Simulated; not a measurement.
# Tl2Ba3Cl2O5, a composed functional: a self-consistent calculation at fixed positions

Program: an electronic-structure code (development build), plane waves with its own PAW datasets. The cell is a slab in vacuum. It was generated, and needn't be a real material.

## Input

Lengths are in Å, energies in eV and positions fractional. Keys for the starting density, mixing and convergence are left out.

```yaml
crystal:
  lattice:
    - [4.423732, 0.0, 0.0]
    - [2.230374, 13.301166, 0.0]
    - [0.0, 0.0, 20.84038106]
  atoms:
    - { symbol: Tl, position: [0.586641, 0.868404, 0.55768212] }
    - { symbol: Tl, position: [0.417884, 0.188815, 0.5152817] }
    - { symbol: Ba, position: [0.012182, 0.005736, 0.43545681] }
    - { symbol: Ba, position: [0.163197, 0.682831, 0.45804154] }
    - { symbol: Ba, position: [0.852081, 0.3357, 0.40786202] }
    - { symbol: Cl, position: [0.70101, 0.628528, 0.59213798] }
    - { symbol: Cl, position: [0.255692, 0.449783, 0.50035382] }
    - { symbol: O, position: [0.491114, 0.043191, 0.54159341] }
    - { symbol: O, position: [0.038446, 0.875683, 0.56581961] }
    - { symbol: O, position: [0.6376, 0.839893, 0.45780455] }
    - { symbol: O, position: [0.889409, 0.23213, 0.52069671] }
    - { symbol: O, position: [0.3799, 0.181475, 0.40991594] }
kpoints:
  mp_grid: { grid: [4, 2, 1], shift: [0.5, 0.5, 0.0] }
magnetization:
  spin_polarized: false
scf:
  occupations: { method: fermi_dirac }
  lower_state_search: "off"
hamiltonian:
  pseudopotentials: { kind: paw }
  xc: { exchange: r2scan, correlation: pbe }
efield:
  axis: 3
  dipole_correction: true
basis:
  ecutwfc: 500
```

## Result

- Free energy: -45817.0314 eV per cell, -3818.0859 eV per atom (its zero depends on the PAW datasets)
- Energy extrapolated to zero smearing: -45816.9828 eV per cell
- Valence electrons: 100
- k-points at the start of the run: 4
- Spin: not polarised

Electrons near each atom are the smooth valence density's integral over a sphere (radii in Å: Tl 1.40, Ba 1.40, Cl 1.28, O 0.95). The spheres may overlap, only waves up to 11 Å⁻¹ are summed, and the values aren't ionic charges.

| Atom | Electrons |
|---|---|
| Tl 1 | 11.24 |
| Tl 2 | 11.31 |
| Ba 3 | 7.26 |
| Ba 4 | 7.26 |
| Ba 5 | 7.31 |
| Cl 6 | 6.11 |
| Cl 7 | 6.18 |
| O 8 | 5.60 |
| O 9 | 5.55 |
| O 10 | 5.57 |
| O 11 | 5.52 |
| O 12 | 5.54 |

Long-wave Fourier components of the smooth valence density, as its integral over the cell times exp(-iG·r), in electrons:

| h k l | d, Å | Re | Im |
|---|---|---|---|
| 0 0 1 | 20.840 | -91.9 | -1.72 |
| 0 1 0 | 13.301 | 19.1 | -3.22 |
| 0 1 1 | 11.212 | -27.4 | 4.81 |
| 0 1 -1 | 11.212 | -9.03 | 1.44 |
| 0 0 2 | 10.420 | 70.6 | 1.65 |
| 0 1 2 | 8.203 | 29.7 | -6.65 |
| 0 1 -2 | 8.203 | 1.39 | 0.42 |
| 0 0 3 | 6.947 | -43.1 | 0.74 |
| 0 2 0 | 6.651 | -12.2 | 3.48 |
| 0 2 1 | 6.336 | 11.0 | -0.65 |
| 0 2 -1 | 6.336 | 11.4 | -5.72 |
| 0 1 3 | 6.158 | -23.6 | 9.47 |
| 0 1 -3 | 6.158 | 1.75 | -1.86 |
| 0 2 2 | 5.606 | -7.55 | -1.76 |

This state isn't known to be the ground state.
